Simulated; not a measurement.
# BaIr2Ge2, PBE: a self-consistent calculation at fixed positions

Program: an electronic-structure code (development build), plane waves with its own PAW datasets. The cell is a known structure type with other elements put in, at an estimated volume. It was generated, and needn't be a real material.

## Input

Lengths are in Å, energies in eV and positions fractional. Keys for the starting density, mixing and convergence are left out.

```yaml
crystal:
  lattice:
    - [0.0, 4.365883, 0.0]
    - [4.365883, 0.0, 0.0]
    - [2.182942, 2.182942, -5.758225]
  atoms:
    - { symbol: Ba, position: [0.0, 0.0, 0.0] }
    - { symbol: Ir, position: [0.75, 0.25, 0.5] }
    - { symbol: Ir, position: [0.25, 0.75, 0.5] }
    - { symbol: Ge, position: [0.33842, 0.33842, 0.32316] }
    - { symbol: Ge, position: [0.66158, 0.66158, 0.67684] }
kpoints:
  mp_grid: { grid: [5, 5, 3], shift: [0.5, 0.5, 0.5] }
magnetization:
  spin_polarized: false
scf:
  occupations: { method: gaussian, width: 0.1748 }
  lower_state_search: "off"
hamiltonian:
  pseudopotentials: { kind: paw }
  xc: pbe
basis:
  ecutwfc: 420
```

## Result

- Free energy: -38412.5288 eV per cell, -7682.5058 eV per atom (its zero depends on the PAW datasets)
- Energy extrapolated to zero smearing: -38412.5013 eV per cell
- Valence electrons: 72
- k-points at the start of the run: 24
- Spin: not polarised

Electrons near each atom are the smooth valence density's integral over a sphere (radii in Å: Ba 1.40, Ir 1.40, Ge 1.40). The spheres may overlap, only waves up to 11 Å⁻¹ are summed, and the values aren't ionic charges.

| Atom | Electrons |
|---|---|
| Ba 1 | 7.42 |
| Ir 2 | 16.13 |
| Ir 3 | 16.13 |
| Ge 4 | 13.55 |
| Ge 5 | 13.55 |

Long-wave Fourier components of the smooth valence density, as the integral over the cell of the density times exp(-iG·r), in electrons:

| h k l | d, Å | Re | Im |
|---|---|---|---|
| 0 0 1 | 5.758 | -33.0 | 0.00 |
| 0 1 1 | 4.082 | -6.52 | 0.00 |
| 1 0 1 | 4.082 | -6.52 | 0.00 |
| 0 1 0 | 4.082 | -6.52 | 0.00 |
| 1 0 0 | 4.082 | -6.52 | 0.00 |
| 1 -1 0 | 3.087 | 2.73 | 0.00 |
| 1 1 1 | 3.087 | 2.73 | 0.00 |
| 0 1 2 | 2.883 | 21.9 | 0.00 |
| 0 1 -1 | 2.883 | 21.9 | 0.00 |
| 1 0 2 | 2.883 | 21.9 | 0.00 |
| 1 0 -1 | 2.883 | 21.9 | 0.00 |
| 0 0 2 | 2.879 | 10.5 | 0.00 |
| 1 -1 1 | 2.721 | 12.7 | 0.00 |
| 1 -1 -1 | 2.721 | 12.7 | 0.00 |

This state isn't known to be the ground state.
